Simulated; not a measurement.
# GeBaSiH, r2SCAN: a self-consistent calculation at fixed positions

Program: an electronic-structure code (development build), plane waves with its own PAW datasets. The cell is disordered. It was generated, and needn't be a real material.

## Input

Lengths are in Å, energies in eV and positions fractional. Keys for the starting density, mixing and convergence are left out.

```yaml
crystal:
  lattice:
    - [4.926359, -0.113752, -0.77902]
    - [0.609385, 4.460534, 0.066606]
    - [0.288942, 0.488823, 4.065662]
  atoms:
    - { symbol: Ge, position: [0.507217, 0.86579, 0.766601] }
    - { symbol: Ba, position: [0.785939, 0.277774, 0.247211] }
    - { symbol: Si, position: [0.030659, 0.786757, 0.838709] }
    - { symbol: H, position: [0.319874, 0.862462, 0.291746] }
kpoints:
  mp_grid: { grid: [4, 4, 5], shift: [0.0, 0.0, 0.0] }
magnetization:
  spin_polarized: false
scf:
  occupations: { method: fermi_dirac }
  lower_state_search: "off"
hamiltonian:
  pseudopotentials: { kind: paw }
  xc: r2scan
basis:
  ecutwfc: 500
```

## Result

- Free energy: -10920.9412 eV per cell, -2730.2353 eV per atom (its zero depends on the PAW datasets)
- Energy extrapolated to zero smearing: -10920.9002 eV per cell
- Valence electrons: 29
- k-points at the start of the run: 42
- Spin: not polarised

Electrons near each atom are the smooth valence density's integral over a sphere (radii in Å: Ge 1.40, Ba 1.40, Si 1.40, H 0.66). The spheres may overlap, only waves up to 11 Å⁻¹ are summed, and the values aren't ionic charges.

| Atom | Electrons |
|---|---|
| Ge 1 | 12.91 |
| Ba 2 | 7.46 |
| Si 3 | 3.16 |
| H 4 | 0.54 |

Long-wave Fourier components of the smooth valence density, as its integral over the cell times exp(-iG·r), in electrons:

| h k l | d, Å | Re | Im |
|---|---|---|---|
| 1 0 0 | 4.932 | -8.37 | 5.51 |
| 0 1 0 | 4.423 | 7.76 | 5.79 |
| 0 0 1 | 4.041 | 2.12 | 6.84 |
| 1 1 0 | 3.515 | -2.32 | -8.47 |
| 1 0 -1 | 3.300 | -3.33 | 9.77 |
| 0 1 1 | 3.241 | -11.1 | 8.40 |
| 1 -1 0 | 3.108 | -10.4 | 6.51 |
| 1 0 1 | 2.976 | 2.06 | -9.03 |
| 0 1 -1 | 2.779 | 10.4 | -5.41 |
| 1 1 1 | 2.716 | 3.74 | -9.07 |
| 1 -1 -1 | 2.701 | 6.01 | 2.67 |
| 1 1 -1 | 2.592 | -4.87 | 8.18 |
| 2 0 0 | 2.466 | 6.53 | 0.47 |
| 1 -1 1 | 2.280 | -6.49 | -2.22 |

This state isn't known to be the ground state.
